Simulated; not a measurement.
# B2As2Se4, a composed functional: a self-consistent calculation at fixed positions

Program: an electronic-structure code (development build), plane waves with its own PAW datasets. The cell is a known structure type with other elements put in, then strained and with its atoms displaced. It was generated, and needn't be a real material.

## Input

Lengths are in Å, energies in eV and positions fractional. Keys for the starting density, mixing and convergence are left out.

```yaml
crystal:
  lattice:
    - [5.498027, 0.061669, 0.009983]
    - [-0.084252, 5.566841, -0.015996]
    - [-0.073179, -0.283036, 5.616829]
  atoms:
    - { symbol: B, position: [0.277696, 0.732705, 0.065568] }
    - { symbol: B, position: [0.727653, 0.287793, 0.91183] }
    - { symbol: As, position: [0.204203, 0.221937, 0.46584] }
    - { symbol: As, position: [0.775206, 0.751762, 0.552461] }
    - { symbol: Se, position: [0.249014, 0.703468, 0.491558] }
    - { symbol: Se, position: [0.788439, 0.255594, 0.495461] }
    - { symbol: Se, position: [0.261814, 0.287711, 0.034095] }
    - { symbol: Se, position: [0.712032, 0.733022, 0.959499] }
kpoints:
  mp_grid: { grid: [4, 3, 3], shift: [0.5, 0.0, 0.5] }
magnetization:
  spin_polarized: false
scf:
  occupations: { method: fermi_dirac }
  lower_state_search: "off"
hamiltonian:
  pseudopotentials: { kind: paw }
  xc: { exchange: { b88: 0.28, rpw86: 0.72 }, correlation: pbesol }
basis:
  ecutwfc: 420
```

## Result

- Free energy: -32099.1158 eV per cell, -4012.3895 eV per atom (its zero depends on the PAW datasets)
- Energy extrapolated to zero smearing: -32099.0488 eV per cell
- Valence electrons: 100
- k-points at the start of the run: 18
- Spin: not polarised

Electrons near each atom are the smooth valence density's integral over a sphere (radii in Å: B 1.15, As 1.40, Se 1.40). The spheres may overlap, only waves up to 11 Å⁻¹ are summed, and the values aren't ionic charges.

| Atom | Electrons |
|---|---|
| B 1 | 2.16 |
| B 2 | 2.13 |
| As 3 | 13.99 |
| As 4 | 13.92 |
| Se 5 | 14.92 |
| Se 6 | 15.06 |
| Se 7 | 14.86 |
| Se 8 | 14.96 |

Long-wave Fourier components of the smooth valence density, as its integral over the cell times exp(-iG·r), in electrons:

| h k l | d, Å | Re | Im |
|---|---|---|---|
| 0 0 1 | 5.616 | -21.6 | 1.15 |
| 0 1 0 | 5.560 | -7.63 | -0.01 |
| 1 0 0 | 5.498 | 4.14 | -0.45 |
| 0 1 -1 | 4.060 | 7.40 | 1.01 |
| 1 0 -1 | 3.953 | 1.43 | 0.57 |
| 1 -1 0 | 3.918 | 19.9 | 9.17 |
| 1 0 1 | 3.905 | -25.7 | -0.93 |
| 1 1 0 | 3.900 | -17.7 | -3.63 |
| 0 1 1 | 3.850 | -12.6 | 0.96 |
| 1 1 -1 | 3.275 | -21.7 | 4.67 |
| 1 -1 1 | 3.258 | 23.0 | 0.26 |
| 1 -1 -1 | 3.171 | 20.0 | -4.40 |
| 1 1 1 | 3.137 | -20.6 | -0.30 |
| 0 0 2 | 2.808 | 56.9 | 0.74 |

This state isn't known to be the ground state.
